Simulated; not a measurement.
# Sn2Se2Zr2, a composed functional: a self-consistent calculation at fixed positions

Program: an electronic-structure code (development build), plane waves with its own PAW datasets. The cell is a known structure type with other elements put in, then strained and with its atoms displaced. It was generated, and needn't be a real material.

## Input

Lengths are in Å, energies in eV and positions fractional. Keys for the starting density, mixing and convergence are left out.

```yaml
crystal:
  lattice:
    - [3.76239, 0.00031, 0.001376]
    - [0.00031, 3.757556, 0.001673]
    - [0.003174, 0.003859, 8.663934]
  atoms:
    - { symbol: Sn, position: [0.058234, 0.054048, 0.997738] }
    - { symbol: Sn, position: [0.49993, 0.495091, 0.99391] }
    - { symbol: Se, position: [0.501871, 0.011319, 0.634162] }
    - { symbol: Se, position: [0.945142, 0.45268, 0.398253] }
    - { symbol: Zr, position: [0.471802, 0.062006, 0.261252] }
    - { symbol: Zr, position: [0.05533, 0.496594, 0.742844] }
kpoints:
  mp_grid: { grid: [3, 3, 1], shift: [0, 0, 0] }
magnetization:
  spin_polarized: false
scf:
  occupations: { method: fermi_dirac }
hamiltonian:
  pseudopotentials: { kind: paw }
  xc: { exchange: pbe, correlation: pbe, exx: { coeff: 0.349 } }
basis:
  ecutwfc: 420
```

## Result

The hybrid ran on the mesh above. Its free energy and density were then corrected to a 5×5×2 mesh, by adding the change that a PBE run showed between the two meshes.

- Free energy: -31376.4865 eV per cell, -5229.4144 eV per atom (its zero depends on the PAW datasets)
- Valence electrons: 84
- k-points at the start of the run: 5
- Spin: not polarised

Electrons near each atom are the smooth valence density's integral over a sphere (radii in Å: Sn 1.40, Se 1.40, Zr 1.40). The spheres may overlap, only waves up to 11 Å⁻¹ are summed, and the values aren't ionic charges.

| Atom | Electrons |
|---|---|
| Sn 1 | 12.91 |
| Sn 2 | 12.91 |
| Se 3 | 15.18 |
| Se 4 | 15.15 |
| Zr 5 | 9.96 |
| Zr 6 | 10.05 |

Long-wave Fourier components of the smooth valence density, as its integral over the cell times exp(-iG·r), in electrons:

| h k l | d, Å | Re | Im |
|---|---|---|---|
| 0 0 1 | 8.664 | 2.38 | 2.97 |
| 0 0 2 | 4.332 | 6.95 | 1.06 |
| 1 0 0 | 3.762 | -1.66 | -3.00 |
| 0 1 0 | 3.758 | -0.63 | -11.0 |
| 1 0 1 | 3.452 | 2.02 | -9.16 |
| 1 0 -1 | 3.450 | -4.97 | -3.71 |
| 0 1 1 | 3.448 | -3.29 | 2.55 |
| 0 1 -1 | 3.446 | 4.41 | -2.16 |
| 0 0 3 | 2.888 | 29.6 | -2.74 |
| 1 0 2 | 2.842 | 0.47 | 19.5 |
| 0 1 2 | 2.840 | -1.43 | -20.8 |
| 1 0 -2 | 2.840 | 7.02 | -17.4 |
| 0 1 -2 | 2.837 | -6.65 | 17.9 |
| 1 1 0 | 2.659 | -14.7 | -6.99 |

This state isn't known to be the ground state.
